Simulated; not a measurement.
# H6Er2O5, PBE: a self-consistent calculation at fixed positions

Program: an electronic-structure code (development build), plane waves with its own PAW datasets. The cell is a crystal's, with a point defect. It was generated, and needn't be a real material.

## Input

Lengths are in Å, energies in eV and positions fractional. Keys for the starting density, mixing and convergence are left out.

```yaml
crystal:
  lattice:
    - [6.135344, -0.002104, -0.013903]
    - [-3.069494, 5.369731, 0.034117]
    - [-0.007855, 0.017722, 3.523162]
  atoms:
    - { symbol: H, position: [0.227539, 0.131695, 0.252337] }
    - { symbol: H, position: [0.097948, 0.241828, 0.750338] }
    - { symbol: H, position: [0.854998, 0.096573, 0.181387] }
    - { symbol: H, position: [0.752946, 0.869834, 0.783156] }
    - { symbol: H, position: [0.915348, 0.789649, 0.250404] }
    - { symbol: H, position: [0.142251, 0.893009, 0.750059] }
    - { symbol: Er, position: [0.344097, 0.67795, 0.283995] }
    - { symbol: Er, position: [0.651218, 0.339471, 0.732442] }
    - { symbol: O, position: [0.38718, 0.299576, 0.241685] }
    - { symbol: O, position: [0.091961, 0.399391, 0.761955] }
    - { symbol: O, position: [0.695902, 0.097986, 0.227372] }
    - { symbol: O, position: [0.595052, 0.678353, 0.759664] }
    - { symbol: O, position: [0.918641, 0.58864, 0.279805] }
kpoints:
  mp_grid: { grid: [4, 4, 5], shift: [0.5, 0.0, 0.5] }
magnetization:
  spin_polarized: false
scf:
  occupations: { method: fermi_dirac }
  lower_state_search: "off"
hamiltonian:
  pseudopotentials: { kind: paw }
  xc: pbe
basis:
  ecutwfc: 420
```

## Result

- Free energy: -27109.8576 eV per cell, -2085.3737 eV per atom (its zero depends on the PAW datasets)
- Energy extrapolated to zero smearing: -27109.2425 eV per cell
- Valence electrons: 80
- k-points at the start of the run: 40
- Spin: not polarised

Electrons near each atom are the smooth valence density's integral over a sphere (radii in Å: H 0.66, Er 1.40, O 0.95). The spheres may overlap, only waves up to 11 Å⁻¹ are summed, and the values aren't ionic charges.

| Atom | Electrons |
|---|---|
| H 1 | 0.95 |
| H 2 | 1.00 |
| H 3 | 1.00 |
| H 4 | 0.78 |
| H 5 | 0.60 |
| H 6 | 0.55 |
| Er 7 | 19.95 |
| Er 8 | 20.00 |
| O 9 | 5.82 |
| O 10 | 5.82 |
| O 11 | 5.83 |
| O 12 | 5.77 |
| O 13 | 5.62 |

Long-wave Fourier components of the smooth valence density, as its integral over the cell times exp(-iG·r), in electrons:

| h k l | d, Å | Re | Im |
|---|---|---|---|
| 0 1 0 | 5.369 | -24.4 | -2.79 |
| 1 -1 0 | 5.328 | -13.9 | 2.25 |
| 1 0 0 | 5.325 | -20.0 | 3.94 |
| 0 0 1 | 3.523 | -4.04 | -4.26 |
| 1 -2 0 | 3.092 | 24.2 | 3.44 |
| 1 1 0 | 3.091 | 18.9 | 2.94 |
| 2 -1 0 | 3.068 | 19.0 | -2.72 |
| 0 1 1 | 2.959 | 21.6 | -7.91 |
| 1 -1 -1 | 2.951 | -12.7 | -5.25 |
| 1 0 1 | 2.940 | -17.7 | 2.28 |
| 1 0 -1 | 2.937 | 21.0 | 0.74 |
| 0 1 -1 | 2.932 | -15.1 | 3.02 |
| 1 -1 1 | 2.927 | 17.4 | 6.27 |
| 0 2 0 | 2.684 | -16.4 | -2.56 |

This state isn't known to be the ground state.
